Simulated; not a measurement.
# CoLa, a composed functional: a self-consistent calculation at fixed positions

Program: an electronic-structure code (development build), plane waves with its own PAW datasets. The cell is a known structure type with other elements put in, then strained and with its atoms displaced. It was generated, and needn't be a real material.

## Input

Lengths are in Å, energies in eV and positions fractional. Keys for the starting density, mixing and convergence are left out.

```yaml
crystal:
  lattice:
    - [3.734732, 0.041825, -0.037576]
    - [0.041825, 3.595297, 0.056427]
    - [-0.037576, 0.056427, 3.59534]
  atoms:
    - { symbol: Co, position: [0.97475, 0.989824, 0.977699] }
    - { symbol: La, position: [0.514597, 0.49885, 0.522215] }
kpoints:
  mp_grid: { grid: [3, 4, 4], shift: [0, 0, 0] }
magnetization:
  spin_polarized: false
scf:
  occupations: { method: fermi_dirac }
hamiltonian:
  pseudopotentials: { kind: paw }
  xc: { exchange: pbe, correlation: pbe, exx: { coeff: 0.069 } }
basis:
  ecutwfc: 420
```

## Result

The hybrid ran on the mesh above. Its free energy and density were then corrected to a 5×5×5 mesh, by adding the change that a PBE run showed between the two meshes.

- Free energy: -11376.0078 eV per cell, -5688.0039 eV per atom (its zero depends on the PAW datasets)
- Valence electrons: 28
- k-points at the start of the run: 26
- Spin: not polarised

Electrons near each atom are the smooth valence density's integral over a sphere (radii in Å: Co 1.39, La 1.40). The spheres may overlap, only waves up to 11 Å⁻¹ are summed, and the values aren't ionic charges.

| Atom | Electrons |
|---|---|
| Co 1 | 16.36 |
| La 2 | 8.26 |

Long-wave Fourier components of the smooth valence density, as its integral over the cell times exp(-iG·r), in electrons:

| h k l | d, Å | Re | Im |
|---|---|---|---|
| 1 0 0 | 3.733 | 8.32 | 2.74 |
| 0 0 1 | 3.593 | 8.44 | 2.68 |
| 0 1 0 | 3.593 | 8.49 | 0.84 |
| 1 1 0 | 2.620 | 14.4 | 2.34 |
| 1 0 -1 | 2.617 | 14.7 | 0.36 |
| 0 1 1 | 2.582 | 14.3 | 1.98 |
| 1 0 1 | 2.562 | 13.8 | 2.76 |
| 1 -1 0 | 2.559 | 14.3 | 0.82 |
| 0 1 -1 | 2.502 | 14.0 | -0.48 |
| 1 1 1 | 2.125 | 7.59 | 3.97 |
| 1 -1 -1 | 2.122 | 8.20 | -0.53 |
| 1 1 -1 | 2.108 | 8.17 | 0.72 |
| 1 -1 1 | 2.049 | 7.89 | 2.65 |
| 2 0 0 | 1.867 | 9.55 | 2.63 |

This state isn't known to be the ground state.
